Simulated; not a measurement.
# Li4Co2Sn2S8, r2SCAN: a self-consistent calculation at fixed positions

Program: an electronic-structure code (development build), plane waves with its own PAW datasets. The cell is strained, with displaced atoms. It was generated, and needn't be a real material.

## Input

Lengths are in Å, energies in eV and positions fractional. Keys for the starting density, mixing and convergence are left out.

```yaml
crystal:
  lattice:
    - [6.285226, 0.022235, 0.046637]
    - [0.02355, 6.627434, 0.033881]
    - [0.060025, 0.04005, 7.652996]
  atoms:
    - { symbol: Li, position: [0.279857, 0.151533, 0.420728] }
    - { symbol: Li, position: [0.837088, 0.890362, 0.939994] }
    - { symbol: Li, position: [0.344313, 0.665259, 0.180372] }
    - { symbol: Li, position: [0.776737, 0.301892, 0.710504] }
    - { symbol: Co, position: [0.858241, 0.338278, 0.197042] }
    - { symbol: Co, position: [0.289279, 0.664207, 0.712375] }
    - { symbol: Sn, position: [0.267746, 0.211951, 0.976025] }
    - { symbol: Sn, position: [0.75759, 0.84897, 0.475658] }
    - { symbol: S, position: [0.436489, 0.307814, 0.199079] }
    - { symbol: S, position: [0.936486, 0.712836, 0.690539] }
    - { symbol: S, position: [0.921074, 0.222532, 0.965858] }
    - { symbol: S, position: [0.433562, 0.845024, 0.465453] }
    - { symbol: S, position: [0.399536, 0.853053, 0.961152] }
    - { symbol: S, position: [0.936316, 0.180257, 0.468101] }
    - { symbol: S, position: [0.456788, 0.37564, 0.75273] }
    - { symbol: S, position: [0.926705, 0.642583, 0.203403] }
kpoints:
  mp_grid: { grid: [3, 3, 3], shift: [0.0, 0.5, 0.5] }
magnetization:
  spin_polarized: false
scf:
  occupations: { method: cold, width: 0.0202 }
  lower_state_search: "off"
hamiltonian:
  pseudopotentials: { kind: paw }
  xc: r2scan
basis:
  ecutwfc: 500
```

## Result

- Free energy: -30413.1864 eV per cell, -1900.8242 eV per atom (its zero depends on the PAW datasets)
- Energy extrapolated to zero smearing: -30413.1864 eV per cell
- Valence electrons: 122
- k-points at the start of the run: 14
- Spin: not polarised

Electrons near each atom are the smooth valence density's integral over a sphere (radii in Å: Li 1.40, Co 1.39, Sn 1.40, S 1.32). The spheres may overlap, only waves up to 11 Å⁻¹ are summed, and the values aren't ionic charges.

| Atom | Electrons |
|---|---|
| Li 1 | 3.22 |
| Li 2 | 2.84 |
| Li 3 | 3.03 |
| Li 4 | 3.36 |
| Co 5 | 17.08 |
| Co 6 | 16.57 |
| Sn 7 | 12.82 |
| Sn 8 | 12.77 |
| S 9 | 5.60 |
| S 10 | 5.57 |
| S 11 | 5.90 |
| S 12 | 5.73 |
| S 13 | 5.35 |
| S 14 | 5.43 |
| S 15 | 5.54 |
| S 16 | 5.42 |

Long-wave Fourier components of the smooth valence density, as its integral over the cell times exp(-iG·r), in electrons:

| h k l | d, Å | Re | Im |
|---|---|---|---|
| 0 0 1 | 7.652 | 3.41 | 0.61 |
| 0 1 0 | 6.627 | -6.02 | -3.23 |
| 1 0 0 | 6.285 | 5.14 | -2.65 |
| 0 1 1 | 5.035 | -27.0 | -24.8 |
| 0 1 -1 | 4.984 | 14.2 | -24.2 |
| 1 0 1 | 4.893 | 24.0 | -23.7 |
| 1 0 -1 | 4.821 | -20.8 | -1.94 |
| 1 1 0 | 4.576 | 2.48 | -5.86 |
| 1 -1 0 | 4.544 | -8.02 | 13.2 |
| 1 1 1 | 3.959 | -18.2 | 3.01 |
| 1 -1 1 | 3.914 | -8.04 | -4.97 |
| 1 -1 -1 | 3.901 | 4.40 | -13.3 |
| 1 1 -1 | 3.896 | 14.5 | -21.8 |
| 0 0 2 | 3.826 | -4.58 | -8.98 |

This state isn't known to be the ground state.
